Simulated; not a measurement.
# Se3, PBE: a self-consistent calculation at fixed positions

Program: an electronic-structure code (development build), plane waves with its own PAW datasets. The cell is a known structure type with other elements put in, at an estimated volume. It was generated, and needn't be a real material.

## Input

Lengths are in Å, energies in eV and positions fractional. Keys for the starting density, mixing and convergence are left out.

```yaml
crystal:
  lattice:
    - [4.11512, 0.0, 0.0]
    - [-2.05756, 3.563799, 0.0]
    - [0.0, 0.0, 5.468049]
  atoms:
    - { symbol: Se, position: [0.7364, 0.0, 0.3333] }
    - { symbol: Se, position: [0.0, 0.7364, 0.66663] }
    - { symbol: Se, position: [0.2636, 0.2636, 0.99997] }
kpoints:
  mp_grid: { grid: [5, 5, 4], shift: [0.0, 0.0, 0.5] }
magnetization:
  spin_polarized: false
scf:
  occupations: { method: fermi_dirac }
  lower_state_search: "off"
hamiltonian:
  pseudopotentials: { kind: paw }
  xc: pbe
basis:
  ecutwfc: 420
```

## Result

- Free energy: -16406.9389 eV per cell, -5468.9796 eV per atom (its zero depends on the PAW datasets)
- Energy extrapolated to zero smearing: -16406.9373 eV per cell
- Valence electrons: 48
- k-points at the start of the run: 14
- Spin: not polarised

Electrons near each atom are the smooth valence density's integral over a sphere (radii in Å: Se 1.40). The spheres may overlap, only waves up to 11 Å⁻¹ are summed, and the values aren't ionic charges.

| Atom | Electrons |
|---|---|
| Se 1 | 14.71 |
| Se 2 | 14.71 |
| Se 3 | 14.71 |

Long-wave Fourier components of the smooth valence density, as its integral over the cell times exp(-iG·r), in electrons:

| h k l | d, Å | Re | Im |
|---|---|---|---|
| 1 0 0 | 3.564 | 9.82 | 0.00 |
| 1 -1 0 | 3.564 | 9.82 | 0.00 |
| 0 1 0 | 3.564 | 9.82 | 0.00 |
| 1 0 1 | 2.986 | 3.43 | -5.94 |
| 1 0 -1 | 2.986 | -15.1 | -26.2 |
| 1 -1 1 | 2.986 | 30.2 | 0.01 |
| 1 -1 -1 | 2.986 | -6.85 | 0.00 |
| 0 1 1 | 2.986 | -15.1 | -26.2 |
| 0 1 -1 | 2.986 | 3.43 | -5.94 |
| 0 1 2 | 2.169 | 2.78 | -4.80 |
| 0 1 -2 | 2.169 | -11.8 | -20.5 |
| 1 0 2 | 2.169 | -11.8 | -20.5 |
| 1 0 -2 | 2.169 | 2.77 | -4.81 |
| 1 -1 2 | 2.169 | -5.54 | 0.00 |

This state isn't known to be the ground state.
